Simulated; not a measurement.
# Eu2Ag2As2, a composed functional: a self-consistent calculation at fixed positions

Program: an electronic-structure code (development build), plane waves with its own PAW datasets. The cell is a crystal's, with a point defect. It was generated, and needn't be a real material.

## Input

Lengths are in Å, energies in eV and positions fractional. Keys for the starting density, mixing and convergence are left out.

```yaml
crystal:
  lattice:
    - [2.247166, 3.918718, -0.009513]
    - [-2.26758, 3.930504, 0.016261]
    - [-0.046268, 0.006994, 8.178142]
  atoms:
    - { symbol: Eu, position: [0.03487, 0.947025, 0.003796] }
    - { symbol: Eu, position: [0.981884, 0.990355, 0.494512] }
    - { symbol: Ag, position: [0.327398, 0.320444, 0.262052] }
    - { symbol: As, position: [0.647791, 0.692836, 0.733691] }
    - { symbol: Ag, position: [0.333036, 0.343021, 0.755925] }
    - { symbol: As, position: [0.696831, 0.680247, 0.243457] }
kpoints:
  mp_grid: { grid: [5, 5, 3], shift: [0.5, 0.5, 0.0] }
magnetization:
  spin_polarized: false
scf:
  occupations: { method: fermi_dirac, width: 0.0152 }
  lower_state_search: "off"
hamiltonian:
  pseudopotentials: { kind: paw }
  xc: { exchange: { b88: 0.65, rpbe: 0.35 }, correlation: lyp }
basis:
  ecutwfc: 420
```

## Result

- Free energy: -42487.5472 eV per cell, -7081.2579 eV per atom (its zero depends on the PAW datasets)
- Energy extrapolated to zero smearing: -42487.5340 eV per cell
- Valence electrons: 102
- k-points at the start of the run: 38
- Spin: not polarised

Electrons near each atom are the smooth valence density's integral over a sphere (radii in Å: Eu 1.40, Ag 1.40, As 1.40). The spheres may overlap, only waves up to 11 Å⁻¹ are summed, and the values aren't ionic charges.

| Atom | Electrons |
|---|---|
| Eu 1 | 14.71 |
| Eu 2 | 14.72 |
| Ag 3 | 18.24 |
| As 4 | 14.14 |
| Ag 5 | 18.19 |
| As 6 | 14.21 |

Long-wave Fourier components of the smooth valence density, as its integral over the cell times exp(-iG·r), in electrons:

| h k l | d, Å | Re | Im |
|---|---|---|---|
| 0 0 1 | 8.178 | -1.55 | -0.92 |
| 0 0 2 | 4.089 | -29.3 | 0.25 |
| 1 1 0 | 3.925 | -7.07 | 10.4 |
| 0 1 0 | 3.922 | -0.82 | 0.59 |
| 1 0 0 | 3.905 | -2.10 | -6.56 |
| 0 1 1 | 3.551 | -1.35 | 1.27 |
| 1 1 1 | 3.541 | 1.14 | 3.06 |
| 1 0 -1 | 3.536 | -0.88 | 0.45 |
| 1 1 -1 | 3.536 | 0.44 | -3.87 |
| 0 1 -1 | 3.522 | 0.92 | 4.35 |
| 1 0 1 | 3.511 | 2.01 | -7.70 |
| 0 1 2 | 2.846 | 42.2 | 6.79 |
| 1 0 -2 | 2.837 | 33.9 | 3.02 |
| 1 1 2 | 2.834 | 38.1 | -2.68 |

A later search on this cell and these settings reached a state 2.4 meV per atom lower, so the state above isn't the ground state.
